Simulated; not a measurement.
# Pd3Sn3Ge3, a composed functional: a self-consistent calculation at fixed positions

Program: an electronic-structure code (development build), plane waves with its own PAW datasets. The cell is a known structure type with other elements put in, at an estimated volume. It was generated, and needn't be a real material.

## Input

Lengths are in Å, energies in eV and positions fractional. Keys for the starting density, mixing and convergence are left out.

```yaml
crystal:
  lattice:
    - [7.171521, 0.0, 0.0]
    - [-3.585761, 6.210724, 0.0]
    - [0.0, 0.0, 4.018355]
  atoms:
    - { symbol: Pd, position: [0.2585, 0.0, 0.5] }
    - { symbol: Pd, position: [0.7415, 0.7415, 0.5] }
    - { symbol: Pd, position: [0.0, 0.2585, 0.5] }
    - { symbol: Sn, position: [0.5863, 0.0, 0.0] }
    - { symbol: Sn, position: [0.4137, 0.4137, 0.0] }
    - { symbol: Sn, position: [0.0, 0.5863, 0.0] }
    - { symbol: Ge, position: [0.33333, 0.66667, 0.5] }
    - { symbol: Ge, position: [0.66667, 0.33333, 0.5] }
    - { symbol: Ge, position: [0.0, 0.0, 0.0] }
kpoints:
  mp_grid: { grid: [3, 3, 5], shift: [0.0, 0.0, 0.0] }
magnetization:
  spin_polarized: false
scf:
  occupations: { method: fermi_dirac, width: 0.1033 }
  lower_state_search: "off"
hamiltonian:
  pseudopotentials: { kind: paw }
  xc: { exchange: b88, correlation: lda }
basis:
  ecutwfc: 420
```

## Result

- Free energy: -52452.8184 eV per cell, -5828.0909 eV per atom (its zero depends on the PAW datasets)
- Energy extrapolated to zero smearing: -52452.7367 eV per cell
- Valence electrons: 138
- k-points at the start of the run: 9
- Spin: not polarised

Electrons near each atom are the smooth valence density's integral over a sphere (radii in Å: Pd 1.40, Sn 1.40, Ge 1.40). The spheres may overlap, only waves up to 11 Å⁻¹ are summed, and the values aren't ionic charges.

| Atom | Electrons |
|---|---|
| Pd 1 | 17.27 |
| Pd 2 | 17.27 |
| Pd 3 | 17.27 |
| Sn 4 | 12.20 |
| Sn 5 | 12.20 |
| Sn 6 | 12.20 |
| Ge 7 | 12.92 |
| Ge 8 | 12.92 |
| Ge 9 | 12.85 |

Long-wave Fourier components of the smooth valence density, as its integral over the cell times exp(-iG·r), in electrons:

| h k l | d, Å | Re | Im |
|---|---|---|---|
| 1 0 0 | 6.211 | 5.84 | 0.00 |
| 1 -1 0 | 6.211 | 5.84 | 0.00 |
| 0 1 0 | 6.211 | 5.84 | 0.00 |
| 0 0 1 | 4.018 | -23.2 | 0.00 |
| 2 -1 0 | 3.586 | 5.62 | 9.91 |
| 1 -2 0 | 3.586 | 5.62 | -9.91 |
| 1 1 0 | 3.586 | 5.62 | -9.91 |
| 0 1 1 | 3.374 | 2.86 | 0.00 |
| 0 1 -1 | 3.374 | 2.86 | 0.00 |
| 1 0 1 | 3.374 | 2.86 | 0.00 |
| 1 0 -1 | 3.374 | 2.86 | 0.00 |
| 1 -1 1 | 3.374 | 2.86 | 0.00 |
| 1 -1 -1 | 3.374 | 2.86 | 0.00 |
| 2 0 0 | 3.105 | 4.31 | 0.00 |

This state isn't known to be the ground state.
